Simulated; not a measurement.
# CeMg, PBEsol: a self-consistent calculation at fixed positions

Program: an electronic-structure code (development build), plane waves with its own PAW datasets. The cell is a known structure type with other elements put in, then strained and with its atoms displaced. It was generated, and needn't be a real material.

## Input

Lengths are in Å, energies in eV and positions fractional. Keys for the starting density, mixing and convergence are left out.

```yaml
crystal:
  lattice:
    - [3.991129, -0.00845, -0.002215]
    - [-0.00845, 3.978967, 0.017096]
    - [-0.002215, 0.017096, 3.944282]
  atoms:
    - { symbol: Ce, position: [0.887228, 0.925076, 0.080603] }
    - { symbol: Mg, position: [0.506173, 0.484224, 0.578978] }
kpoints:
  mp_grid: { grid: [5, 5, 5], shift: [0.5, 0.0, 0.5] }
magnetization:
  spin_polarized: false
scf:
  occupations: { method: fermi_dirac, width: 0.0568 }
  lower_state_search: "off"
hamiltonian:
  pseudopotentials: { kind: paw }
  xc: pbesol
basis:
  ecutwfc: 420
```

## Result

- Free energy: -8396.0300 eV per cell, -4198.0150 eV per atom (its zero depends on the PAW datasets)
- Energy extrapolated to zero smearing: -8395.9844 eV per cell
- Valence electrons: 22
- k-points at the start of the run: 63
- Spin: not polarised

Electrons near each atom are the smooth valence density's integral over a sphere (radii in Å: Ce 1.40, Mg 1.40). The spheres may overlap, only waves up to 11 Å⁻¹ are summed, and the values aren't ionic charges.

| Atom | Electrons |
|---|---|
| Ce 1 | 9.30 |
| Mg 2 | 8.93 |

Long-wave Fourier components of the smooth valence density, as its integral over the cell times exp(-iG·r), in electrons:

| h k l | d, Å | Re | Im |
|---|---|---|---|
| 1 0 0 | 3.991 | -2.94 | 4.71 |
| 0 1 0 | 3.979 | -2.03 | 2.26 |
| 0 0 1 | 3.944 | -1.24 | 0.59 |
| 1 -1 0 | 2.824 | 10.8 | 0.01 |
| 0 1 1 | 2.813 | 10.3 | -2.80 |
| 1 1 0 | 2.812 | 8.35 | 4.11 |
| 1 0 -1 | 2.807 | 7.54 | 6.77 |
| 1 0 1 | 2.804 | 9.80 | -2.69 |
| 0 1 -1 | 2.789 | 7.85 | 7.09 |
| 1 -1 -1 | 2.304 | -3.86 | -0.40 |
| 1 1 1 | 2.295 | -3.53 | 4.22 |
| 1 -1 1 | 2.288 | -2.49 | 2.96 |
| 1 1 -1 | 2.284 | -5.50 | -0.68 |
| 2 0 0 | 1.996 | 5.93 | 1.13 |

This state isn't known to be the ground state.
